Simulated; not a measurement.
# Ta2Ga2TlBr, r2SCAN: a self-consistent calculation at fixed positions

Program: an electronic-structure code (development build), plane waves with its own PAW datasets. The cell is a stack of two films. It was generated, and needn't be a real material.

## Input

Lengths are in Å, energies in eV and positions fractional. Keys for the starting density, mixing and convergence are left out.

```yaml
crystal:
  lattice:
    - [3.919881, 0.008811, 0.012048]
    - [-0.008578, -3.803265, 0.002434]
    - [0.029352, -0.006091, 9.563541]
  atoms:
    - { symbol: Ta, position: [0.250804, 0.965956, 0.092386] }
    - { symbol: Ta, position: [0.335927, 0.523919, 0.385349] }
    - { symbol: Ga, position: [0.810208, 0.939976, 0.33261] }
    - { symbol: Ga, position: [0.773222, 0.512315, 0.153542] }
    - { symbol: Tl, position: [0.417787, 0.855059, 0.627874] }
    - { symbol: Br, position: [0.888248, 0.393362, 0.832602] }
kpoints:
  mp_grid: { grid: [5, 5, 2], shift: [0.5, 0.0, 0.5] }
magnetization:
  spin_polarized: false
scf:
  occupations: { method: fermi_dirac }
  lower_state_search: "off"
hamiltonian:
  pseudopotentials: { kind: paw }
  xc: r2scan
basis:
  ecutwfc: 500
```

## Result

- Free energy: -41717.8286 eV per cell, -6952.9714 eV per atom (its zero depends on the PAW datasets)
- Energy extrapolated to zero smearing: -41717.7588 eV per cell
- Valence electrons: 72
- k-points at the start of the run: 25
- Spin: not polarised

Electrons near each atom are the smooth valence density's integral over a sphere (radii in Å: Ta 1.40, Ga 1.40, Tl 1.40, Br 1.40). The spheres may overlap, only waves up to 11 Å⁻¹ are summed, and the values aren't ionic charges.

| Atom | Electrons |
|---|---|
| Ta 1 | 10.84 |
| Ta 2 | 11.06 |
| Ga 3 | 12.41 |
| Ga 4 | 12.37 |
| Tl 5 | 11.28 |
| Br 6 | 6.00 |

Long-wave Fourier components of the smooth valence density, as its integral over the cell times exp(-iG·r), in electrons:

| h k l | d, Å | Re | Im |
|---|---|---|---|
| 0 0 1 | 9.563 | -3.31 | -21.3 |
| 0 0 2 | 4.782 | -7.44 | -5.69 |
| 1 0 0 | 3.920 | -3.45 | 2.66 |
| 0 1 0 | 3.803 | 1.08 | 11.8 |
| 1 0 1 | 3.635 | 16.6 | -0.57 |
| 1 0 -1 | 3.619 | 0.39 | 7.93 |
| 0 1 1 | 3.536 | -0.15 | -4.50 |
| 0 1 -1 | 3.533 | -6.19 | -8.44 |
| 0 0 3 | 3.188 | 4.98 | -10.1 |
| 1 0 2 | 3.041 | -8.03 | -5.17 |
| 1 0 -2 | 3.022 | 0.90 | -17.6 |
| 0 1 2 | 2.978 | 6.48 | -3.03 |
| 0 1 -2 | 2.975 | -3.48 | 1.82 |
| 1 -1 0 | 2.736 | -1.75 | -0.22 |

This state isn't known to be the ground state.
